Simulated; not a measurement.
# Li6B6H24, a composed functional: a self-consistent calculation at fixed positions

Program: an electronic-structure code (development build), plane waves with its own PAW datasets. The cell is a slab in vacuum. It was generated, and needn't be a real material.

## Input

Lengths are in Å, energies in eV and positions fractional. Keys for the starting density, mixing and convergence are left out.

```yaml
crystal:
  lattice:
    - [4.388257, 0.0, 0.0]
    - [0.118365, 7.064515, 0.0]
    - [0.0, 0.0, 26.81691981]
  atoms:
    - { symbol: Li, position: [0.493529, 0.990255, 0.3370776] }
    - { symbol: Li, position: [0.91842, 0.965778, 0.47477688] }
    - { symbol: Li, position: [0.409712, 0.945064, 0.61725359] }
    - { symbol: Li, position: [0.962573, 0.484655, 0.38527633] }
    - { symbol: Li, position: [0.375546, 0.473205, 0.52544407] }
    - { symbol: Li, position: [0.880899, 0.456615, 0.66722502] }
    - { symbol: B, position: [0.502178, 0.567141, 0.33617333] }
    - { symbol: B, position: [0.93775, 0.548132, 0.4798711] }
    - { symbol: B, position: [0.384232, 0.515674, 0.62069071] }
    - { symbol: B, position: [0.968447, 0.069709, 0.37924784] }
    - { symbol: B, position: [0.438102, 0.047455, 0.51902709] }
    - { symbol: B, position: [0.858161, 0.027339, 0.66451439] }
    - { symbol: H, position: [0.502031, 0.403248, 0.33346855] }
    - { symbol: H, position: [0.938827, 0.374826, 0.48018936] }
    - { symbol: H, position: [0.404624, 0.376876, 0.61452906] }
    - { symbol: H, position: [0.980354, 0.901151, 0.38630425] }
    - { symbol: H, position: [0.3895, 0.907333, 0.52726287] }
    - { symbol: H, position: [0.911302, 0.876451, 0.6661854] }
    - { symbol: H, position: [0.261346, 0.625347, 0.31696407] }
    - { symbol: H, position: [0.747347, 0.592168, 0.45636288] }
    - { symbol: H, position: [0.244573, 0.59853, 0.59853671] }
    - { symbol: H, position: [0.773373, 0.11519, 0.40652168] }
    - { symbol: H, position: [0.209217, 0.105997, 0.5457171] }
    - { symbol: H, position: [0.709254, 0.090885, 0.68303593] }
    - { symbol: H, position: [0.431404, 0.623873, 0.37585754] }
    - { symbol: H, position: [0.916406, 0.62186, 0.51710587] }
    - { symbol: H, position: [0.392095, 0.582097, 0.65364407] }
    - { symbol: H, position: [0.145187, 0.109695, 0.39856318] }
    - { symbol: H, position: [0.616542, 0.087279, 0.54309719] }
    - { symbol: H, position: [0.04942, 0.071502, 0.68177682] }
    - { symbol: H, position: [0.690572, 0.614224, 0.3185546] }
    - { symbol: H, position: [0.151117, 0.603966, 0.45515133] }
    - { symbol: H, position: [0.611201, 0.598081, 0.60501515] }
    - { symbol: H, position: [0.982669, 0.111721, 0.34072836] }
    - { symbol: H, position: [0.43569, 0.124252, 0.4877301] }
    - { symbol: H, position: [0.887982, 0.080658, 0.63297963] }
kpoints:
  mp_grid: { grid: [4, 3, 1], shift: [0.0, 0.0, 0.0] }
magnetization:
  spin_polarized: false
scf:
  occupations: { method: gaussian, width: 0.1118 }
  lower_state_search: "off"
hamiltonian:
  pseudopotentials: { kind: paw }
  xc: { exchange: rpbe, correlation: lyp }
efield:
  axis: 3
  dipole_correction: true
  amplitude: -0.162
basis:
  ecutwfc: 420
```

## Result

- Free energy: -2556.7627 eV per cell, -71.0212 eV per atom (its zero depends on the PAW datasets)
- Energy extrapolated to zero smearing: -2556.7627 eV per cell
- Valence electrons: 60
- k-points at the start of the run: 7
- Spin: not polarised

Electrons near each atom are the smooth valence density's integral over a sphere (radii in Å: Li 1.40, B 1.15, H 0.66). The spheres may overlap, only waves up to 11 Å⁻¹ are summed, and the values aren't ionic charges.

| Atom | Electrons |
|---|---|
| Li 1 | 2.24 |
| Li 2 | 2.29 |
| Li 3 | 2.27 |
| Li 4 | 2.31 |
| Li 5 | 2.34 |
| Li 6 | 2.23 |
| B 7 | 3.93 |
| B 8 | 3.90 |
| B 9 | 4.36 |
| B 10 | 4.16 |
| B 11 | 4.22 |
| B 12 | 4.69 |
| H 13 | 0.83 |
| H 14 | 0.78 |
| H 15 | 0.97 |
| H 16 | 0.79 |
| H 17 | 0.93 |
| H 18 | 0.87 |
| H 19 | 0.77 |
| H 20 | 0.89 |
| H 21 | 0.94 |
| H 22 | 0.82 |
| H 23 | 0.74 |
| H 24 | 1.04 |
| H 25 | 0.82 |
| H 26 | 0.85 |
| H 27 | 0.96 |
| H 28 | 1.00 |
| H 29 | 0.92 |
| H 30 | 0.95 |
| H 31 | 0.95 |
| H 32 | 0.79 |
| H 33 | 0.77 |
| H 34 | 0.89 |
| H 35 | 0.96 |
| H 36 | 1.04 |

Long-wave Fourier components of the smooth valence density, as its integral over the cell times exp(-iG·r), in electrons:

| h k l | d, Å | Re | Im |
|---|---|---|---|
| 0 0 1 | 26.817 | -44.2 | 0.24 |
| 0 0 2 | 13.409 | 10.8 | -0.15 |
| 0 0 3 | 8.939 | 12.8 | -0.22 |
| 0 1 0 | 7.064 | 0.28 | 0.16 |
| 0 1 1 | 6.831 | 1.33 | 2.32 |
| 0 1 -1 | 6.831 | -1.49 | -2.21 |
| 0 0 4 | 6.704 | -11.7 | 0.46 |
| 0 1 2 | 6.250 | -0.93 | -1.43 |
| 0 1 -2 | 6.250 | 0.43 | 0.60 |
| 0 1 3 | 5.543 | -1.03 | -1.73 |
| 0 1 -3 | 5.543 | 1.53 | 2.61 |
| 0 0 5 | 5.363 | -5.03 | -0.26 |
| 0 1 4 | 4.863 | 1.78 | 2.47 |
| 0 1 -4 | 4.863 | -1.37 | -2.65 |

This state isn't known to be the ground state.
